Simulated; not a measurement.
# Pb2Ti2Te6, r2SCAN: a self-consistent calculation at fixed positions

Program: an electronic-structure code (development build), plane waves with its own PAW datasets. The cell is a crystal's, with a point defect. It was generated, and needn't be a real material.

## Input

Lengths are in Å, energies in eV and positions fractional. Keys for the starting density, mixing and convergence are left out.

```yaml
crystal:
  lattice:
    - [5.160878, -0.003989, -5.399215]
    - [0.018622, 5.134814, 0.021611]
    - [5.150483, 0.041233, 5.389279]
  atoms:
    - { symbol: Pb, position: [0.006633, 0.975717, 0.993005] }
    - { symbol: Ti, position: [0.510255, 0.998122, 0.490452] }
    - { symbol: Ti, position: [0.494564, 0.485771, 0.027484] }
    - { symbol: Pb, position: [0.975885, 0.512788, 0.512572] }
    - { symbol: Te, position: [0.213192, 0.494333, 0.301724] }
    - { symbol: Te, position: [0.683728, 0.478571, 0.777343] }
    - { symbol: Te, position: [0.465669, 0.004708, 0.06522] }
    - { symbol: Te, position: [0.948031, 0.995531, 0.54682] }
    - { symbol: Te, position: [0.200759, 0.517973, 0.800744] }
    - { symbol: Te, position: [0.696045, 0.496891, 0.299812] }
kpoints:
  mp_grid: { grid: [3, 4, 3], shift: [0.0, 0.5, 0.0] }
magnetization:
  spin_polarized: false
scf:
  occupations: { method: gaussian, width: 0.1955 }
  lower_state_search: "off"
hamiltonian:
  pseudopotentials: { kind: paw }
  xc: r2scan
basis:
  ecutwfc: 500
```

## Result

- Free energy: -70814.0000 eV per cell, -7081.4000 eV per atom (its zero depends on the PAW datasets)
- Energy extrapolated to zero smearing: -70813.9203 eV per cell
- Valence electrons: 148
- k-points at the start of the run: 18
- Spin: not polarised

Electrons near each atom are the smooth valence density's integral over a sphere (radii in Å: Pb 1.40, Ti 1.40, Te 1.40). The spheres may overlap, only waves up to 11 Å⁻¹ are summed, and the values aren't ionic charges.

| Atom | Electrons |
|---|---|
| Pb 1 | 11.79 |
| Ti 2 | 10.26 |
| Ti 3 | 11.32 |
| Pb 4 | 12.69 |
| Te 5 | 14.34 |
| Te 6 | 14.27 |
| Te 7 | 14.27 |
| Te 8 | 14.35 |
| Te 9 | 14.26 |
| Te 10 | 14.36 |

Long-wave Fourier components of the smooth valence density, as its integral over the cell times exp(-iG·r), in electrons:

| h k l | d, Å | Re | Im |
|---|---|---|---|
| 1 0 0 | 7.461 | -0.40 | 2.22 |
| 0 0 1 | 7.447 | -2.67 | -2.06 |
| 1 0 -1 | 5.394 | -20.3 | -23.8 |
| 1 0 1 | 5.156 | -25.6 | 0.94 |
| 0 1 0 | 5.135 | -26.3 | 0.72 |
| 0 1 1 | 4.249 | 2.12 | -1.51 |
| 1 -1 0 | 4.231 | -0.10 | -3.48 |
| 1 1 0 | 4.229 | 4.51 | 5.87 |
| 0 1 -1 | 4.205 | 3.74 | 0.46 |
| 1 -1 -1 | 3.735 | 13.4 | -8.99 |
| 2 0 0 | 3.731 | 17.9 | -14.0 |
| 0 0 2 | 3.723 | 13.6 | 7.00 |
| 1 1 -1 | 3.704 | 16.9 | -10.8 |
| 1 1 1 | 3.651 | 11.7 | 6.98 |

This state isn't known to be the ground state.
